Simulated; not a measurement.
# BeCoO3, B3LYP: a self-consistent calculation at fixed positions

Program: an electronic-structure code (development build), plane waves with its own PAW datasets. The cell is a known structure type with other elements put in, at an estimated volume. It was generated, and needn't be a real material.

## Input

Lengths are in Å, energies in eV and positions fractional. Keys for the starting density, mixing and convergence are left out.

```yaml
crystal:
  lattice:
    - [3.30351531, 0.0, 0.0]
    - [0.0, 3.30351531, 0.0]
    - [0.0, 0.0, 3.53058354]
  atoms:
    - { symbol: Be, position: [0.0, 0.0, 0.0] }
    - { symbol: Co, position: [0.5, 0.5, 0.541], spin: 3.0 }
    - { symbol: O, position: [0.5, 0.5, 0.1148] }
    - { symbol: O, position: [0.5, 0.0, 0.6208] }
    - { symbol: O, position: [0.0, 0.5, 0.6208] }
kpoints:
  mp_grid: { grid: [5, 5, 5], shift: [0, 0, 0] }
magnetization:
  spin_polarized: true
scf:
  occupations: { method: fermi_dirac }
hamiltonian:
  pseudopotentials: { kind: paw }
  xc: b3lyp
basis:
  ecutwfc: 420
```

## Result

- Free energy: -6925.9373 eV per cell, -1385.1875 eV per atom (its zero depends on the PAW datasets)
- Energy extrapolated to zero smearing: -6925.9372 eV per cell
- Valence electrons: 37
- k-points at the start of the run: 18
- Spin: collinear
- Total spin moment of the cell: about 1.0 μB

Electrons near each atom are the smooth valence density's integral over a sphere (radii in Å: Be 1.31, Co 1.39, O 0.95). The spheres may overlap, only waves up to 11 Å⁻¹ are summed, and the values aren't ionic charges. The spin moments are the program's own, from other spheres that don't overlap.

| Atom | Electrons | Spin moment, μB |
|---|---|---|
| Be 1 | 1.28 | 0.00 |
| Co 2 | 21.40 | 0.63 |
| O 3 | 6.03 | 0.14 |
| O 4 | 6.03 | 0.02 |
| O 5 | 6.03 | 0.02 |

Long-wave Fourier components of the smooth valence density, as its integral over the cell times exp(-iG·r), in electrons:

| h k l | d, Å | Re | Im |
|---|---|---|---|
| 0 0 1 | 3.531 | -15.8 | 7.08 |
| 0 1 0 | 3.304 | -17.2 | 0.00 |
| 1 0 0 | 3.304 | -17.2 | 0.00 |
| 0 1 1 | 2.412 | 7.80 | -0.08 |
| 0 1 -1 | 2.412 | 7.80 | 0.08 |
| 1 0 1 | 2.412 | 7.80 | -0.08 |
| 1 0 -1 | 2.412 | 7.80 | 0.08 |
| 1 1 0 | 2.336 | 6.86 | 0.00 |
| 1 -1 0 | 2.336 | 7.01 | 0.00 |
| 1 1 1 | 1.948 | -2.55 | -3.66 |
| 1 1 -1 | 1.948 | -2.55 | 3.66 |
| 1 -1 1 | 1.948 | -2.54 | -3.67 |
| 1 -1 -1 | 1.948 | -2.54 | 3.67 |
| 0 0 2 | 1.765 | 8.02 | -11.8 |

This state isn't known to be the ground state. A hybrid can settle in a wrong state on a partly filled d or f shell, so these values are doubtful.
